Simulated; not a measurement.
# K2Rh2, PBE: a self-consistent calculation at fixed positions

Program: an electronic-structure code (development build), plane waves with its own PAW datasets. The cell is a known structure type with other elements put in, at an estimated volume. It was generated, and needn't be a real material.

## Input

Lengths are in Å, energies in eV and positions fractional. Keys for the starting density, mixing and convergence are left out.

```yaml
crystal:
  lattice:
    - [4.146623, 0.0, 0.0]
    - [-2.073311, 3.591081, 0.0]
    - [0.0, 0.0, 5.780141]
  atoms:
    - { symbol: K, position: [0.3333, 0.6667, 0.25] }
    - { symbol: K, position: [0.6666, 0.3333, 0.75] }
    - { symbol: Rh, position: [0.0, 0.0, 0.0] }
    - { symbol: Rh, position: [0.0, 0.0, 0.5] }
kpoints:
  mp_grid: { grid: [5, 5, 3], shift: [0.0, 0.0, 0.0] }
magnetization:
  spin_polarized: false
scf:
  occupations: { method: fermi_dirac }
  lower_state_search: "off"
hamiltonian:
  pseudopotentials: { kind: paw }
  xc: pbe
basis:
  ecutwfc: 420
```

## Result

- Free energy: -15875.1717 eV per cell, -3968.7929 eV per atom (its zero depends on the PAW datasets)
- Energy extrapolated to zero smearing: -15875.0725 eV per cell
- Valence electrons: 52
- k-points at the start of the run: 18
- Spin: not polarised

Electrons near each atom are the smooth valence density's integral over a sphere (radii in Å: K 1.40, Rh 1.40). The spheres may overlap, only waves up to 11 Å⁻¹ are summed, and the values aren't ionic charges.

| Atom | Electrons |
|---|---|
| K 1 | 8.15 |
| K 2 | 8.15 |
| Rh 3 | 16.14 |
| Rh 4 | 16.14 |

Long-wave Fourier components of the smooth valence density, as its integral over the cell times exp(-iG·r), in electrons:

| h k l | d, Å | Re | Im |
|---|---|---|---|
| 0 1 0 | 3.591 | 18.7 | 0.00 |
| 1 0 0 | 3.591 | 18.7 | 0.00 |
| 1 -1 0 | 3.591 | 18.7 | 0.00 |
| 0 1 1 | 3.050 | 8.86 | 0.00 |
| 0 1 -1 | 3.050 | -8.86 | 0.00 |
| 1 0 1 | 3.050 | -8.85 | 0.00 |
| 1 0 -1 | 3.050 | 8.85 | 0.00 |
| 1 -1 1 | 3.050 | 8.85 | 0.00 |
| 1 -1 -1 | 3.050 | -8.85 | 0.00 |
| 0 0 2 | 2.890 | 11.2 | 0.00 |
| 0 1 2 | 2.252 | 19.6 | 0.00 |
| 0 1 -2 | 2.252 | 19.6 | 0.00 |
| 1 0 2 | 2.252 | 19.6 | 0.00 |
| 1 0 -2 | 2.252 | 19.6 | 0.00 |

This state isn't known to be the ground state.
